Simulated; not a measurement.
# Si2In2Gd, a composed functional: a self-consistent calculation at fixed positions

Program: an electronic-structure code (development build), plane waves with its own PAW datasets. The cell is a known structure type with other elements put in, then strained and with its atoms displaced. It was generated, and needn't be a real material.

## Input

Lengths are in Å, energies in eV and positions fractional. Keys for the starting density, mixing and convergence are left out.

```yaml
crystal:
  lattice:
    - [0.006553, 4.503538, -0.005473]
    - [4.423293, 0.006553, -0.031718]
    - [2.255837, 2.262105, -5.553732]
  atoms:
    - { symbol: Si, position: [0.377479, 0.394192, 0.26065] }
    - { symbol: Si, position: [0.630445, 0.624841, 0.732909] }
    - { symbol: In, position: [0.776152, 0.232362, 0.504445] }
    - { symbol: In, position: [0.2741, 0.798232, 0.507104] }
    - { symbol: Gd, position: [0.037537, 0.995189, 0.007488], spin: 7.0 }
kpoints:
  mp_grid: { grid: [4, 5, 3], shift: [0, 0, 0] }
magnetization:
  spin_polarized: true
scf:
  occupations: { method: fermi_dirac, width: 0.0295 }
hamiltonian:
  pseudopotentials: { kind: paw }
  xc:
    exchange: pbe
    correlation: pbe
    exx: [{ coeff: 0.332, omega: 1.162 }, { coeff: 0.04 }]
basis:
  ecutwfc: 420
```

## Result

- Free energy: -21810.4589 eV per cell, -4362.0918 eV per atom (its zero depends on the PAW datasets)
- Energy extrapolated to zero smearing: -21810.4569 eV per cell
- Valence electrons: 52
- k-points at the start of the run: 31
- Spin: collinear
- Total spin moment of the cell: about 7.4 μB

Electrons near each atom are the smooth valence density's integral over a sphere (radii in Å: Si 1.40, In 1.40, Gd 1.40). The spheres may overlap, only waves up to 11 Å⁻¹ are summed, and the values aren't ionic charges. The spin moments are the program's own, from other spheres that don't overlap.

| Atom | Electrons | Spin moment, μB |
|---|---|---|
| Si 1 | 3.37 | -0.02 |
| Si 2 | 3.42 | -0.02 |
| In 3 | 11.76 | 0.00 |
| In 4 | 11.77 | 0.00 |
| Gd 5 | 15.55 | 7.23 |

Long-wave Fourier components of the smooth valence density, as its integral over the cell times exp(-iG·r), in electrons:

| h k l | d, Å | Re | Im |
|---|---|---|---|
| 0 0 1 | 5.535 | -7.34 | 0.07 |
| 1 0 1 | 4.175 | 9.74 | -3.65 |
| 1 0 0 | 4.168 | 9.78 | -3.01 |
| 0 1 1 | 4.128 | 6.37 | 0.43 |
| 0 1 0 | 4.087 | 13.6 | 0.21 |
| 1 1 1 | 3.160 | -1.97 | 1.59 |
| 1 -1 0 | 3.151 | -2.59 | -1.80 |
| 1 0 2 | 2.858 | 10.7 | -3.14 |
| 0 1 2 | 2.854 | 14.6 | -1.20 |
| 1 0 -1 | 2.851 | 10.9 | -1.88 |
| 0 1 -1 | 2.813 | 8.18 | 0.82 |
| 0 0 2 | 2.767 | 21.9 | -2.01 |
| 1 1 2 | 2.759 | 21.6 | -7.19 |
| 1 -1 -1 | 2.749 | 22.6 | -2.44 |

This state isn't known to be the ground state.
